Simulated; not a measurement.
# H3CaNi, PBE with spin-orbit coupling: a self-consistent calculation at fixed positions

Program: an electronic-structure code (development build), plane waves with its own PAW datasets. The cell is strained, with displaced atoms. It was generated, and needn't be a real material.

## Input

Lengths are in Å, energies in eV and positions fractional. Keys for the starting density, mixing and convergence are left out.

```yaml
crystal:
  lattice:
    - [3.54492, 0.070358, 0.016904]
    - [0.070358, 3.52446, 0.004359]
    - [0.016904, 0.004359, 3.534374]
  atoms:
    - { symbol: H, position: [0.532753, 0.010348, 0.015255] }
    - { symbol: H, position: [0.010215, 0.457826, 0.011328] }
    - { symbol: H, position: [0.004348, 0.945137, 0.477278] }
    - { symbol: Ca, position: [0.441465, 0.473836, 0.447297] }
    - { symbol: Ni, position: [0.040598, 0.992072, 0.958786], spin: 2, spin_axis: [0.00478, 0.00123, 0.99999] }
kpoints:
  mp_grid: { grid: [5, 5, 5], shift: [0.5, 0.5, 0.0] }
magnetization:
  noncollinear: true
  spin_orbit: true
scf:
  occupations: { method: fermi_dirac, width: 0.0994 }
hamiltonian:
  pseudopotentials: { kind: paw_fr }
  xc: pbe
basis:
  ecutwfc: 420
```

## Result

- Free energy: -7706.4715 eV per cell, -1541.2943 eV per atom (its zero depends on the PAW datasets)
- Energy extrapolated to zero smearing: -7706.4596 eV per cell
- Valence electrons: 31
- k-points at the start of the run: 125
- Spin: spinor wavefunctions, with every site's spin moment under 0.01 μB

Electrons near each atom are the smooth valence density's integral over a sphere (radii in Å: H 0.66, Ca 1.40, Ni 1.38). The spheres may overlap, only waves up to 11 Å⁻¹ are summed, and the values aren't ionic charges.

| Atom | Electrons |
|---|---|
| H 1 | 0.67 |
| H 2 | 0.69 |
| H 3 | 0.68 |
| Ca 4 | 8.58 |
| Ni 5 | 17.96 |

Long-wave Fourier components of the smooth valence density, as its integral over the cell times exp(-iG·r), in electrons:

| h k l | d, Å | Re | Im |
|---|---|---|---|
| 1 0 0 | 3.543 | 8.99 | -5.98 |
| 0 0 1 | 3.534 | 8.90 | 1.43 |
| 0 1 0 | 3.522 | 9.06 | -0.33 |
| 1 1 0 | 2.549 | 15.8 | 0.12 |
| 1 0 1 | 2.514 | 15.4 | 3.14 |
| 0 1 1 | 2.498 | 15.4 | 5.50 |
| 0 1 -1 | 2.492 | 16.1 | -3.66 |
| 1 0 -1 | 2.490 | 14.8 | -5.72 |
| 1 -1 0 | 2.450 | 15.5 | -2.66 |
| 1 1 1 | 2.076 | 6.94 | -2.43 |
| 1 1 -1 | 2.059 | 4.50 | -5.68 |
| 1 -1 1 | 2.018 | 6.08 | -1.94 |
| 1 -1 -1 | 2.009 | 4.00 | -4.78 |
| 2 0 0 | 1.771 | 11.4 | -2.87 |

This state isn't known to be the ground state.
